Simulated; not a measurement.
# Ni2Ca2La4, r2SCAN: a self-consistent calculation at fixed positions

Program: an electronic-structure code (development build), plane waves with its own PAW datasets. The cell is a known structure type with other elements put in, at an estimated volume. It was generated, and needn't be a real material.

## Input

Lengths are in Å, energies in eV and positions fractional. Keys for the starting density, mixing and convergence are left out.

```yaml
crystal:
  lattice:
    - [4.659373, 0.0, 0.0]
    - [2.329686, -5.601317, 0.0]
    - [0.0, 0.0, -7.813522]
  atoms:
    - { symbol: Ni, position: [0.788, 0.424, 0.75] }
    - { symbol: Ni, position: [0.212, 0.576, 0.25] }
    - { symbol: Ca, position: [0.067, 0.866, 0.75] }
    - { symbol: Ca, position: [0.933, 0.134, 0.25] }
    - { symbol: La, position: [0.359, 0.282, 0.95] }
    - { symbol: La, position: [0.641, 0.718, 0.45] }
    - { symbol: La, position: [0.641, 0.718, 0.05] }
    - { symbol: La, position: [0.359, 0.282, 0.55] }
kpoints:
  mp_grid: { grid: [4, 3, 3], shift: [0.5, 0.5, 0.5] }
magnetization:
  spin_polarized: false
scf:
  occupations: { method: cold, width: 0.016 }
  lower_state_search: "off"
hamiltonian:
  pseudopotentials: { kind: paw }
  xc: r2scan
basis:
  ecutwfc: 500
```

## Result

- Free energy: -40392.5741 eV per cell, -5049.0718 eV per atom (its zero depends on the PAW datasets)
- Energy extrapolated to zero smearing: -40392.5743 eV per cell
- Valence electrons: 100
- k-points at the start of the run: 12
- Spin: not polarised

Electrons near each atom are the smooth valence density's integral over a sphere (radii in Å: Ni 1.38, Ca 1.40, La 1.40). The spheres may overlap, only waves up to 11 Å⁻¹ are summed, and the values aren't ionic charges.

| Atom | Electrons |
|---|---|
| Ni 1 | 17.65 |
| Ni 2 | 17.65 |
| Ca 3 | 8.48 |
| Ca 4 | 8.48 |
| La 5 | 8.40 |
| La 6 | 8.40 |
| La 7 | 8.40 |
| La 8 | 8.40 |

Long-wave Fourier components of the smooth valence density, as its integral over the cell times exp(-iG·r), in electrons:

| h k l | d, Å | Re | Im |
|---|---|---|---|
| 0 1 0 | 5.601 | -25.0 | 0.00 |
| 0 1 1 | 4.552 | 11.9 | 0.00 |
| 0 1 -1 | 4.552 | -11.9 | 0.00 |
| 1 0 0 | 4.302 | 4.20 | 0.00 |
| 1 1 0 | 4.302 | 4.19 | 0.00 |
| 0 0 2 | 3.907 | -25.3 | 0.00 |
| 1 0 1 | 3.769 | -18.5 | 0.00 |
| 1 0 -1 | 3.769 | 18.5 | 0.00 |
| 1 1 1 | 3.769 | 18.5 | 0.00 |
| 1 1 -1 | 3.769 | -18.5 | 0.00 |
| 0 1 2 | 3.204 | 14.4 | 0.00 |
| 0 1 -2 | 3.204 | 14.4 | 0.00 |
| 1 2 0 | 2.914 | -1.04 | 0.00 |
| 1 -1 0 | 2.914 | -1.04 | 0.00 |

This state isn't known to be the ground state.
